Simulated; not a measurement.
# Ni2P4, r2SCAN: a self-consistent calculation at fixed positions

Program: an electronic-structure code (development build), plane waves with its own PAW datasets. The cell is strained, with displaced atoms. It was generated, and needn't be a real material.

## Input

Lengths are in Å, energies in eV and positions fractional. Keys for the starting density, mixing and convergence are left out.

```yaml
crystal:
  lattice:
    - [3.203252, 2.830662, 0.008151]
    - [3.227929, -2.858631, 0.024763]
    - [2.78746, 0.002251, -4.90848]
  atoms:
    - { symbol: Ni, position: [0.482441, 0.975006, 0.008087] }
    - { symbol: Ni, position: [0.008391, 0.495759, 0.497818] }
    - { symbol: P, position: [0.30972, 0.113209, 0.664881] }
    - { symbol: P, position: [0.920832, 0.723818, 0.802187] }
    - { symbol: P, position: [0.666197, 0.894455, 0.367442] }
    - { symbol: P, position: [0.093498, 0.327058, 0.159541] }
kpoints:
  mp_grid: { grid: [5, 5, 4], shift: [0.5, 0.5, 0.5] }
magnetization:
  spin_polarized: false
scf:
  occupations: { method: fermi_dirac }
  lower_state_search: "off"
hamiltonian:
  pseudopotentials: { kind: paw }
  xc: r2scan
basis:
  ecutwfc: 500
```

## Result

- Free energy: -14729.1258 eV per cell, -2454.8543 eV per atom (its zero depends on the PAW datasets)
- Energy extrapolated to zero smearing: -14729.1223 eV per cell
- Valence electrons: 56
- k-points at the start of the run: 50
- Spin: not polarised

Electrons near each atom are the smooth valence density's integral over a sphere (radii in Å: Ni 1.38, P 1.39). The spheres may overlap, only waves up to 11 Å⁻¹ are summed, and the values aren't ionic charges.

| Atom | Electrons |
|---|---|
| Ni 1 | 18.05 |
| Ni 2 | 18.31 |
| P 3 | 5.07 |
| P 4 | 4.87 |
| P 5 | 4.76 |
| P 6 | 4.70 |

Long-wave Fourier components of the smooth valence density, as the integral over the cell of the density times exp(-iG·r), in electrons:

| h k l | d, Å | Re | Im |
|---|---|---|---|
| 0 0 1 | 4.923 | -1.07 | -0.29 |
| 0 1 0 | 4.015 | 2.35 | 2.14 |
| 1 0 0 | 3.973 | 2.35 | -2.87 |
| 0 1 1 | 3.827 | 25.1 | 2.39 |
| 1 0 1 | 3.814 | -25.4 | -0.45 |
| 1 1 1 | 3.202 | 0.20 | -3.06 |
| 1 -1 0 | 2.845 | -25.1 | 1.79 |
| 1 1 0 | 2.804 | -30.9 | -2.82 |
| 0 1 -1 | 2.689 | 24.8 | 2.07 |
| 1 0 -1 | 2.668 | -24.6 | -1.71 |
| 1 1 2 | 2.578 | -25.4 | -2.04 |
| 1 0 2 | 2.526 | -3.57 | -0.65 |
| 0 1 2 | 2.523 | -2.95 | 0.33 |
| 1 -1 1 | 2.469 | 3.26 | 0.79 |

This state isn't known to be the ground state. Spin polarisation was switched off, and a magnetic state may lie much lower.
